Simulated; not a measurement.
# Lu4Cu4Pb2, a composed functional: a self-consistent calculation at fixed positions

Program: an electronic-structure code (development build), plane waves with its own PAW datasets. The cell is a known structure type with other elements put in, then strained and with its atoms displaced. It was generated, and needn't be a real material.

## Input

Lengths are in Å, energies in eV and positions fractional. Keys for the starting density, mixing and convergence are left out.

```yaml
crystal:
  lattice:
    - [7.624542, -0.006824, 0.00255]
    - [-0.006824, 7.630731, 0.008857]
    - [0.001214, 0.004216, 3.639062]
  atoms:
    - { symbol: Lu, position: [0.184956, 0.71186, 0.477488] }
    - { symbol: Lu, position: [0.320248, 0.168569, 0.47072] }
    - { symbol: Lu, position: [0.845667, 0.315546, 0.534748] }
    - { symbol: Lu, position: [0.646375, 0.841166, 0.477354] }
    - { symbol: Cu, position: [0.395204, 0.848842, 0.018556] }
    - { symbol: Cu, position: [0.139096, 0.381679, 0.958381] }
    - { symbol: Cu, position: [0.609459, 0.144054, 0.006934] }
    - { symbol: Cu, position: [0.894041, 0.617001, 0.954493] }
    - { symbol: Pb, position: [0.013739, 0.985258, 0.01097] }
    - { symbol: Pb, position: [0.49252, 0.500681, 0.983968] }
kpoints:
  mp_grid: { grid: [3, 3, 5], shift: [0.5, 0.0, 0.0] }
magnetization:
  spin_polarized: false
scf:
  occupations: { method: fermi_dirac }
  lower_state_search: "off"
hamiltonian:
  pseudopotentials: { kind: paw }
  xc: { exchange: r2scan, correlation: pbesol }
basis:
  ecutwfc: 500
```

## Result

- Free energy: -109438.4324 eV per cell, -10943.8432 eV per atom (its zero depends on the PAW datasets)
- Energy extrapolated to zero smearing: -109438.3602 eV per cell
- Valence electrons: 204
- k-points at the start of the run: 23
- Spin: not polarised

Electrons near each atom are the smooth valence density's integral over a sphere (radii in Å: Lu 1.40, Cu 1.40, Pb 1.40). The spheres may overlap, only waves up to 11 Å⁻¹ are summed, and the values aren't ionic charges.

| Atom | Electrons |
|---|---|
| Lu 1 | 22.94 |
| Lu 2 | 22.83 |
| Lu 3 | 22.75 |
| Lu 4 | 22.87 |
| Cu 5 | 18.84 |
| Cu 6 | 18.60 |
| Cu 7 | 18.56 |
| Cu 8 | 18.52 |
| Pb 9 | 12.22 |
| Pb 10 | 12.11 |

Long-wave Fourier components of the smooth valence density, as its integral over the cell times exp(-iG·r), in electrons:

| h k l | d, Å | Re | Im |
|---|---|---|---|
| 0 1 0 | 7.631 | 4.05 | 2.13 |
| 1 0 0 | 7.625 | -4.12 | -8.68 |
| 1 -1 0 | 5.398 | -36.2 | 3.19 |
| 1 1 0 | 5.389 | -25.5 | -4.52 |
| 0 2 0 | 3.815 | -35.8 | 7.63 |
| 2 0 0 | 3.812 | -10.9 | -0.97 |
| 0 0 1 | 3.639 | 4.90 | 1.56 |
| 1 -2 0 | 3.414 | 10.2 | 6.63 |
| 2 -1 0 | 3.413 | -11.1 | -15.1 |
| 1 2 0 | 3.410 | -2.64 | 7.20 |
| 2 1 0 | 3.408 | 12.2 | -3.33 |
| 0 1 1 | 3.288 | -4.48 | -12.7 |
| 1 0 1 | 3.285 | -8.20 | 11.4 |
| 1 0 -1 | 3.283 | 5.48 | -9.81 |

This state isn't known to be the ground state.
